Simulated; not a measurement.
# Rh3In3La3, PBE: a self-consistent calculation at fixed positions

Program: an electronic-structure code (development build), plane waves with its own PAW datasets. The cell is a known structure type with other elements put in, at an estimated volume. It was generated, and needn't be a real material.

## Input

Lengths are in Å, energies in eV and positions fractional. Keys for the starting density, mixing and convergence are left out.

```yaml
crystal:
  lattice:
    - [3.780939, 6.548779, 0.0]
    - [-3.780939, 6.548779, 0.0]
    - [0.0, 0.0, 3.911248]
  atoms:
    - { symbol: Rh, position: [0.0, 0.0, 0.5] }
    - { symbol: In, position: [0.245, 0.755, 0.0] }
    - { symbol: In, position: [0.755, 0.0, 0.0] }
    - { symbol: In, position: [0.0, 0.245, 0.0] }
    - { symbol: La, position: [0.585, 0.415, 0.5] }
    - { symbol: La, position: [0.415, 0.0, 0.5] }
    - { symbol: La, position: [0.0, 0.585, 0.5] }
    - { symbol: Rh, position: [0.3333, 0.3334, 0.0] }
    - { symbol: Rh, position: [0.6667, 0.6666, 0.0] }
kpoints:
  mp_grid: { grid: [3, 3, 5], shift: [0.0, 0.0, 0.0] }
magnetization:
  spin_polarized: false
scf:
  occupations: { method: fermi_dirac }
  lower_state_search: "off"
hamiltonian:
  pseudopotentials: { kind: paw }
  xc: pbe
basis:
  ecutwfc: 420
```

## Result

- Free energy: -54758.4262 eV per cell, -6084.2696 eV per atom (its zero depends on the PAW datasets)
- Energy extrapolated to zero smearing: -54758.2959 eV per cell
- Valence electrons: 123
- k-points at the start of the run: 12
- Spin: not polarised

Electrons near each atom are the smooth valence density's integral over a sphere (radii in Å: Rh 1.40, In 1.40, La 1.40). The spheres may overlap, only waves up to 11 Å⁻¹ are summed, and the values aren't ionic charges.

| Atom | Electrons |
|---|---|
| Rh 1 | 16.44 |
| In 2 | 11.68 |
| In 3 | 11.68 |
| In 4 | 11.68 |
| La 5 | 8.35 |
| La 6 | 8.35 |
| La 7 | 8.35 |
| Rh 8 | 16.33 |
| Rh 9 | 16.33 |

Long-wave Fourier components of the smooth valence density, as its integral over the cell times exp(-iG·r), in electrons:

| h k l | d, Å | Re | Im |
|---|---|---|---|
| 1 1 0 | 6.549 | 5.86 | 0.00 |
| 1 0 0 | 6.549 | 5.86 | 0.00 |
| 0 1 0 | 6.549 | 5.84 | 0.00 |
| 0 0 1 | 3.911 | 23.0 | 0.00 |
| 2 1 0 | 3.781 | 22.5 | -6.84 |
| 1 2 0 | 3.781 | 22.5 | 6.84 |
| 1 -1 0 | 3.781 | 22.5 | 6.84 |
| 1 0 1 | 3.358 | -11.3 | 0.00 |
| 1 0 -1 | 3.358 | -11.3 | 0.00 |
| 1 1 1 | 3.358 | -11.3 | 0.00 |
| 1 1 -1 | 3.358 | -11.3 | 0.00 |
| 0 1 1 | 3.358 | -11.3 | 0.00 |
| 0 1 -1 | 3.358 | -11.3 | 0.00 |
| 2 2 0 | 3.274 | 0.98 | 0.00 |

This state isn't known to be the ground state.
